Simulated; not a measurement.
# SiNi3, PBE: a self-consistent calculation at fixed positions

Program: an electronic-structure code (development build), plane waves with its own PAW datasets. The cell matches entry 1538633 of the Crystallography Open Database, at 0.983 times its volume per atom.

## Input

Lengths are in Å, energies in eV and positions fractional. Keys for the starting density, mixing and convergence are left out.

```yaml
crystal:
  lattice:
    - [3.52207499, 0.0, 0.0]
    - [0.0, 3.52207499, 0.0]
    - [0.0, 0.0, 3.52207499]
  atoms:
    - { symbol: Si, position: [0.0, 0.0, 0.0] }
    - { symbol: Ni, position: [0.0, 0.5, 0.5], spin: 2, spin_axis: [0.25438, -0.84395, -0.47227] }
    - { symbol: Ni, position: [0.5, 0.0, 0.5], spin: 2, spin_axis: [-0.39867, -0.47327, -0.78554] }
    - { symbol: Ni, position: [0.5, 0.5, 0.0], spin: 2, spin_axis: [-0.91034, 0.10983, 0.39903] }
kpoints:
  mp_grid: { grid: [5, 5, 5], shift: [0.5, 0.5, 0.5] }
magnetization:
  noncollinear: true
  spin_orbit: false
scf:
  occupations: { method: fermi_dirac }
hamiltonian:
  pseudopotentials: { kind: paw }
  xc: pbe
basis:
  ecutwfc: 420
```

## Result

- Free energy: -18156.8235 eV per cell, -4539.2059 eV per atom (its zero depends on the PAW datasets)
- Energy extrapolated to zero smearing: -18156.7904 eV per cell
- Valence electrons: 58
- k-points at the start of the run: 27
- Spin: spinor wavefunctions, with every site's spin moment under 0.01 μB

Electrons near each atom are the smooth valence density's integral over a sphere (radii in Å: Si 1.40, Ni 1.38). The spheres may overlap, only waves up to 11 Å⁻¹ are summed, and the values aren't ionic charges.

| Atom | Electrons |
|---|---|
| Si 1 | 3.75 |
| Ni 2 | 18.15 |
| Ni 3 | 18.15 |
| Ni 4 | 18.15 |

Long-wave Fourier components of the smooth valence density, as its integral over the cell times exp(-iG·r), in electrons:

| h k l | d, Å | Re | Im |
|---|---|---|---|
| 0 0 1 | 3.522 | -13.1 | 0.00 |
| 0 1 0 | 3.522 | -13.1 | 0.00 |
| 1 0 0 | 3.522 | -13.1 | 0.00 |
| 0 1 1 | 2.490 | -11.8 | 0.00 |
| 0 1 -1 | 2.490 | -11.8 | 0.00 |
| 1 0 1 | 2.490 | -11.8 | 0.00 |
| 1 0 -1 | 2.490 | -11.8 | 0.00 |
| 1 1 0 | 2.490 | -11.8 | 0.00 |
| 1 -1 0 | 2.490 | -11.8 | 0.00 |
| 1 1 1 | 2.034 | 31.8 | 0.00 |
| 1 1 -1 | 2.034 | 31.8 | 0.00 |
| 1 -1 1 | 2.034 | 31.8 | 0.00 |
| 1 -1 -1 | 2.034 | 31.8 | 0.00 |
| 0 0 2 | 1.761 | 27.8 | 0.00 |

This state isn't known to be the ground state.
